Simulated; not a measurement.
# Cs2Ga14, r2SCAN: a self-consistent calculation at fixed positions

Program: an electronic-structure code (development build), plane waves with its own PAW datasets. The cell is a known structure type with other elements put in, at an estimated volume, with no exact symmetry. It was generated, and needn't be a real material.

## Input

Lengths are in Å, energies in eV and positions fractional. Keys for the starting density, mixing and convergence are left out.

```yaml
crystal:
  lattice:
    - [6.7740511, -0.03032284, 0.01264386]
    - [-3.41328626, 5.90558288, 0.02233071]
    - [-3.37754191, 2.02635077, 9.79908852]
  atoms:
    - { symbol: Cs, position: [0.1712, 0.795997, 0.586746] }
    - { symbol: Cs, position: [0.813103, 0.19274, 0.423191] }
    - { symbol: Ga, position: [0.179473, 0.802127, 0.956939] }
    - { symbol: Ga, position: [0.175165, 0.389386, 0.934245] }
    - { symbol: Ga, position: [0.564509, 0.763599, 0.988642] }
    - { symbol: Ga, position: [0.866438, 0.221555, 0.042496] }
    - { symbol: Ga, position: [0.424542, 0.146934, 0.071025] }
    - { symbol: Ga, position: [0.809819, 0.570379, 0.051131] }
    - { symbol: Ga, position: [0.429501, 0.539482, 0.401964] }
    - { symbol: Ga, position: [0.528937, 0.434911, 0.655432] }
    - { symbol: Ga, position: [0.231552, 0.765159, 0.211933] }
    - { symbol: Ga, position: [0.236612, 0.240353, 0.223219] }
    - { symbol: Ga, position: [0.713884, 0.722048, 0.222241] }
    - { symbol: Ga, position: [0.794935, 0.223255, 0.767075] }
    - { symbol: Ga, position: [0.184722, 0.231548, 0.775143] }
    - { symbol: Ga, position: [0.767015, 0.753085, 0.766706] }
kpoints:
  mp_grid: { grid: [3, 3, 2], shift: [0.0, 0.0, 0.0] }
magnetization:
  spin_polarized: false
scf:
  occupations: { method: fermi_dirac }
  lower_state_search: "off"
hamiltonian:
  pseudopotentials: { kind: paw }
  xc: r2scan
basis:
  ecutwfc: 500
```

## Result

- Free energy: -64435.4886 eV per cell, -4027.2180 eV per atom (its zero depends on the PAW datasets)
- Energy extrapolated to zero smearing: -64435.4430 eV per cell
- Valence electrons: 200
- k-points at the start of the run: 10
- Spin: not polarised

Electrons near each atom are the smooth valence density's integral over a sphere (radii in Å: Cs 1.40, Ga 1.40). The spheres may overlap, only waves up to 11 Å⁻¹ are summed, and the values aren't ionic charges.

| Atom | Electrons |
|---|---|
| Cs 1 | 6.68 |
| Cs 2 | 6.68 |
| Ga 3 | 12.08 |
| Ga 4 | 12.33 |
| Ga 5 | 12.15 |
| Ga 6 | 12.08 |
| Ga 7 | 12.05 |
| Ga 8 | 12.16 |
| Ga 9 | 11.95 |
| Ga 10 | 12.12 |
| Ga 11 | 12.03 |
| Ga 12 | 11.84 |
| Ga 13 | 11.91 |
| Ga 14 | 11.98 |
| Ga 15 | 12.10 |
| Ga 16 | 11.89 |

Long-wave Fourier components of the smooth valence density, as its integral over the cell times exp(-iG·r), in electrons:

| h k l | d, Å | Re | Im |
|---|---|---|---|
| 0 0 1 | 9.796 | 51.8 | 0.59 |
| 1 -1 -1 | 5.782 | -7.40 | -5.22 |
| 0 1 0 | 5.764 | -20.1 | -2.21 |
| 1 0 0 | 5.746 | -6.34 | -4.42 |
| 0 1 1 | 5.486 | 22.4 | 0.46 |
| 1 -1 0 | 5.468 | 23.0 | 6.93 |
| 1 0 -1 | 5.420 | 24.9 | -10.5 |
| 0 0 2 | 4.898 | -4.44 | -10.1 |
| 1 -1 -2 | 4.601 | 2.44 | -0.98 |
| 1 0 1 | 4.594 | 0.08 | 8.74 |
| 0 1 -1 | 4.574 | -8.45 | 3.20 |
| 0 1 2 | 4.181 | -5.99 | 2.44 |
| 1 -1 1 | 4.159 | -16.3 | 3.39 |
| 1 0 -2 | 4.129 | -14.0 | -9.92 |

This state isn't known to be the ground state.
